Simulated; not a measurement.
# S8Ho4Cu2K2, PBE: a self-consistent calculation at fixed positions

Program: an electronic-structure code (development build), plane waves with its own PAW datasets. The cell is a known structure type with other elements put in, then strained and with its atoms displaced. It was generated, and needn't be a real material.

## Input

Lengths are in Å, energies in eV and positions fractional. Keys for the starting density, mixing and convergence are left out.

```yaml
crystal:
  lattice:
    - [3.983121, -0.009035, 0.005624]
    - [2.006836, -6.723662, -0.01003]
    - [-0.019572, -0.026435, -13.841077]
  atoms:
    - { symbol: S, position: [0.44427, 0.123676, 0.7478] }
    - { symbol: S, position: [0.612678, 0.880201, 0.244362] }
    - { symbol: S, position: [0.96595, 0.003862, 0.993775] }
    - { symbol: S, position: [0.001144, 0.991234, 0.50603] }
    - { symbol: S, position: [0.695407, 0.538061, 0.893309] }
    - { symbol: S, position: [0.265704, 0.460614, 0.383114] }
    - { symbol: S, position: [0.264253, 0.478088, 0.112256] }
    - { symbol: S, position: [0.743853, 0.528947, 0.612597] }
    - { symbol: Ho, position: [0.639421, 0.725629, 0.060643] }
    - { symbol: Ho, position: [0.36341, 0.269543, 0.553366] }
    - { symbol: Ho, position: [0.351074, 0.269652, 0.935382] }
    - { symbol: Ho, position: [0.593044, 0.730634, 0.429727] }
    - { symbol: Cu, position: [0.86529, 0.297044, 0.74962] }
    - { symbol: Cu, position: [0.186424, 0.673052, 0.245247] }
    - { symbol: K, position: [0.112416, 0.764899, 0.760428] }
    - { symbol: K, position: [0.831326, 0.237698, 0.249547] }
kpoints:
  mp_grid: { grid: [5, 3, 2], shift: [0.0, 0.5, 0.0] }
magnetization:
  spin_polarized: false
scf:
  occupations: { method: fermi_dirac }
  lower_state_search: "off"
hamiltonian:
  pseudopotentials: { kind: paw }
  xc: pbe
basis:
  ecutwfc: 420
```

## Result

- Free energy: -68834.1995 eV per cell, -4302.1375 eV per atom (its zero depends on the PAW datasets)
- Energy extrapolated to zero smearing: -68832.8145 eV per cell
- Valence electrons: 188
- k-points at the start of the run: 16
- Spin: not polarised

Electrons near each atom are the smooth valence density's integral over a sphere (radii in Å: S 1.32, Ho 1.40, Cu 1.40, K 1.40). The spheres may overlap, only waves up to 11 Å⁻¹ are summed, and the values aren't ionic charges.

| Atom | Electrons |
|---|---|
| S 1 | 5.39 |
| S 2 | 5.37 |
| S 3 | 5.32 |
| S 4 | 5.32 |
| S 5 | 5.40 |
| S 6 | 5.42 |
| S 7 | 5.44 |
| S 8 | 5.34 |
| Ho 9 | 18.94 |
| Ho 10 | 18.88 |
| Ho 11 | 18.90 |
| Ho 12 | 18.88 |
| Cu 13 | 18.55 |
| Cu 14 | 18.64 |
| K 15 | 7.87 |
| K 16 | 7.88 |

Long-wave Fourier components of the smooth valence density, as the integral over the cell of the density times exp(-iG·r), in electrons:

| h k l | d, Å | Re | Im |
|---|---|---|---|
| 0 0 1 | 13.841 | 1.45 | -1.36 |
| 0 0 2 | 6.920 | 5.51 | 2.79 |
| 0 1 0 | 6.719 | -24.4 | -1.08 |
| 0 1 1 | 6.054 | 48.5 | 6.28 |
| 0 1 -1 | 6.035 | -50.2 | -1.86 |
| 0 1 2 | 4.830 | 5.57 | 0.10 |
| 0 1 -2 | 4.811 | 4.30 | -0.72 |
| 0 0 3 | 4.614 | -2.60 | -0.13 |
| 1 1 0 | 3.824 | -11.1 | -0.67 |
| 1 0 0 | 3.814 | -18.9 | -3.39 |
| 0 1 3 | 3.810 | 31.1 | 0.44 |
| 0 1 -3 | 3.797 | -31.9 | 3.76 |
| 1 1 -1 | 3.687 | -10.8 | 4.85 |
| 1 1 1 | 3.684 | 6.04 | -1.20 |

This state isn't known to be the ground state. Spin polarisation was switched off, and a magnetic state may lie much lower.
